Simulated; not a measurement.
# Bi8Th4, r2SCAN: a self-consistent calculation at fixed positions

Program: an electronic-structure code (development build), plane waves with its own PAW datasets. The cell is disordered. It was generated, and needn't be a real material.

## Input

Lengths are in Å, energies in eV and positions fractional. Keys for the starting density, mixing and convergence are left out.

```yaml
crystal:
  lattice:
    - [5.808752, 1.311867, 2.042968]
    - [-0.645971, 7.886151, 0.693113]
    - [-1.063132, -0.295863, 7.86587]
  atoms:
    - { symbol: Bi, position: [0.62621, 0.50334, 0.967263] }
    - { symbol: Bi, position: [0.81141, 0.403884, 0.482829] }
    - { symbol: Bi, position: [0.899952, 0.766587, 0.800976] }
    - { symbol: Bi, position: [0.938057, 0.061338, 0.310054] }
    - { symbol: Bi, position: [0.640072, 0.807808, 0.14311] }
    - { symbol: Bi, position: [0.376502, 0.798478, 0.81991] }
    - { symbol: Bi, position: [0.687635, 0.116006, 0.754329] }
    - { symbol: Bi, position: [0.731378, 0.780465, 0.490199] }
    - { symbol: Th, position: [0.222879, 0.152944, 0.611827] }
    - { symbol: Th, position: [0.259332, 0.708976, 0.452567] }
    - { symbol: Th, position: [0.072801, 0.546883, 0.108916] }
    - { symbol: Th, position: [0.418279, 0.176949, 0.15179] }
kpoints:
  mp_grid: { grid: [3, 3, 3], shift: [0.0, 0.0, 0.0] }
magnetization:
  spin_polarized: false
scf:
  occupations: { method: fermi_dirac, width: 0.0484 }
  lower_state_search: "off"
hamiltonian:
  pseudopotentials: { kind: paw }
  xc: r2scan
basis:
  ecutwfc: 500
```

## Result

- Free energy: -152261.9189 eV per cell, -12688.4932 eV per atom (its zero depends on the PAW datasets)
- Energy extrapolated to zero smearing: -152261.8744 eV per cell
- Valence electrons: 168
- k-points at the start of the run: 14
- Spin: not polarised

Electrons near each atom are the smooth valence density's integral over a sphere (radii in Å: Bi 1.40, Th 1.40). The spheres may overlap, only waves up to 11 Å⁻¹ are summed, and the values aren't ionic charges.

| Atom | Electrons |
|---|---|
| Bi 1 | 13.04 |
| Bi 2 | 12.95 |
| Bi 3 | 13.13 |
| Bi 4 | 12.97 |
| Bi 5 | 13.18 |
| Bi 6 | 13.04 |
| Bi 7 | 13.00 |
| Bi 8 | 13.12 |
| Th 9 | 8.46 |
| Th 10 | 8.55 |
| Th 11 | 8.57 |
| Th 12 | 8.53 |

Long-wave Fourier components of the smooth valence density, as the integral over the cell of the density times exp(-iG·r), in electrons:

| h k l | d, Å | Re | Im |
|---|---|---|---|
| 0 1 0 | 7.837 | 8.84 | 26.0 |
| 0 0 1 | 7.794 | -3.51 | 4.88 |
| 1 0 0 | 6.109 | -4.27 | 32.1 |
| 0 1 1 | 5.614 | -16.3 | 11.4 |
| 0 1 -1 | 5.443 | -2.02 | 3.69 |
| 1 0 1 | 5.303 | -21.1 | -10.2 |
| 1 1 0 | 5.217 | -7.10 | -6.39 |
| 1 1 1 | 4.741 | -7.30 | 13.6 |
| 1 -1 0 | 4.499 | 3.30 | 2.00 |
| 1 0 -1 | 4.431 | -17.1 | 3.82 |
| 1 -1 1 | 4.110 | 12.6 | -15.8 |
| 1 1 -1 | 4.019 | 0.23 | 1.24 |
| 0 2 0 | 3.918 | -18.6 | -5.95 |
| 0 0 2 | 3.897 | -0.02 | 5.17 |

This state isn't known to be the ground state.
